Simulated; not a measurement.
# O4Cl4Ti4, PBE: a self-consistent calculation at fixed positions

Program: an electronic-structure code (development build), plane waves with its own PAW datasets. The cell is strained, with displaced atoms. It was generated, and needn't be a real material.

## Input

Lengths are in Å, energies in eV and positions fractional. Keys for the starting density, mixing and convergence are left out.

```yaml
crystal:
  lattice:
    - [3.649208, -0.058674, -0.021155]
    - [-0.104174, 6.532537, -0.070179]
    - [-0.044952, -0.083992, 7.883102]
  atoms:
    - { symbol: O, position: [0.756704, 0.377218, 0.943586] }
    - { symbol: O, position: [0.764848, 0.875132, 0.942831] }
    - { symbol: O, position: [0.244421, 0.122045, 0.054605] }
    - { symbol: O, position: [0.2284, 0.629815, 0.053197] }
    - { symbol: Cl, position: [0.256597, 0.112874, 0.658301] }
    - { symbol: Cl, position: [0.230871, 0.635399, 0.675349] }
    - { symbol: Cl, position: [0.74356, 0.365955, 0.331657] }
    - { symbol: Cl, position: [0.74178, 0.871463, 0.331789] }
    - { symbol: Ti, position: [0.245749, 0.379003, 0.877511] }
    - { symbol: Ti, position: [0.260441, 0.871506, 0.886976] }
    - { symbol: Ti, position: [0.737721, 0.135708, 0.112775] }
    - { symbol: Ti, position: [0.747597, 0.626652, 0.112124] }
kpoints:
  mp_grid: { grid: [5, 3, 3], shift: [0.5, 0.0, 0.5] }
magnetization:
  spin_polarized: true
scf:
  occupations: { method: fermi_dirac }
hamiltonian:
  pseudopotentials: { kind: paw }
  xc: pbe
basis:
  ecutwfc: 420
```

## Result

- Free energy: -16602.8555 eV per cell, -1383.5713 eV per atom (its zero depends on the PAW datasets)
- Energy extrapolated to zero smearing: -16602.7367 eV per cell
- Valence electrons: 100
- k-points at the start of the run: 23
- Spin: collinear
- Total spin moment of the cell: about 0.2 μB

Electrons near each atom are the smooth valence density's integral over a sphere (radii in Å: O 0.95, Cl 1.28, Ti 1.40). The spheres may overlap, only waves up to 11 Å⁻¹ are summed, and the values aren't ionic charges. The spin moments are the program's own, from other spheres that don't overlap.

| Atom | Electrons | Spin moment, μB |
|---|---|---|
| O 1 | 5.85 | -0.01 |
| O 2 | 5.85 | 0.01 |
| O 3 | 5.84 | -0.01 |
| O 4 | 5.86 | 0.01 |
| Cl 5 | 6.27 | 0.00 |
| Cl 6 | 6.35 | 0.00 |
| Cl 7 | 6.31 | 0.00 |
| Cl 8 | 6.29 | 0.00 |
| Ti 9 | 11.67 | 0.52 |
| Ti 10 | 11.91 | -0.40 |
| Ti 11 | 11.80 | 0.44 |
| Ti 12 | 11.81 | -0.45 |

Long-wave Fourier components of the smooth valence density, as its integral over the cell times exp(-iG·r), in electrons:

| h k l | d, Å | Re | Im |
|---|---|---|---|
| 0 0 1 | 7.881 | 41.7 | 0.66 |
| 0 1 0 | 6.529 | 0.15 | 0.66 |
| 0 1 -1 | 5.082 | 0.05 | 0.85 |
| 0 1 1 | 4.975 | -1.85 | 0.40 |
| 0 0 2 | 3.941 | 10.3 | 0.38 |
| 1 0 0 | 3.648 | 0.36 | 0.03 |
| 0 1 -2 | 3.407 | 1.26 | 0.92 |
| 0 1 2 | 3.342 | 0.40 | -0.57 |
| 1 0 -1 | 3.325 | -27.5 | -0.50 |
| 1 0 1 | 3.295 | 28.5 | 1.20 |
| 0 2 0 | 3.264 | -1.70 | 0.11 |
| 1 -1 0 | 3.229 | -2.50 | -1.41 |
| 1 1 0 | 3.142 | -0.34 | 0.21 |
| 0 2 -1 | 3.039 | 12.4 | -1.72 |

This state isn't known to be the ground state.
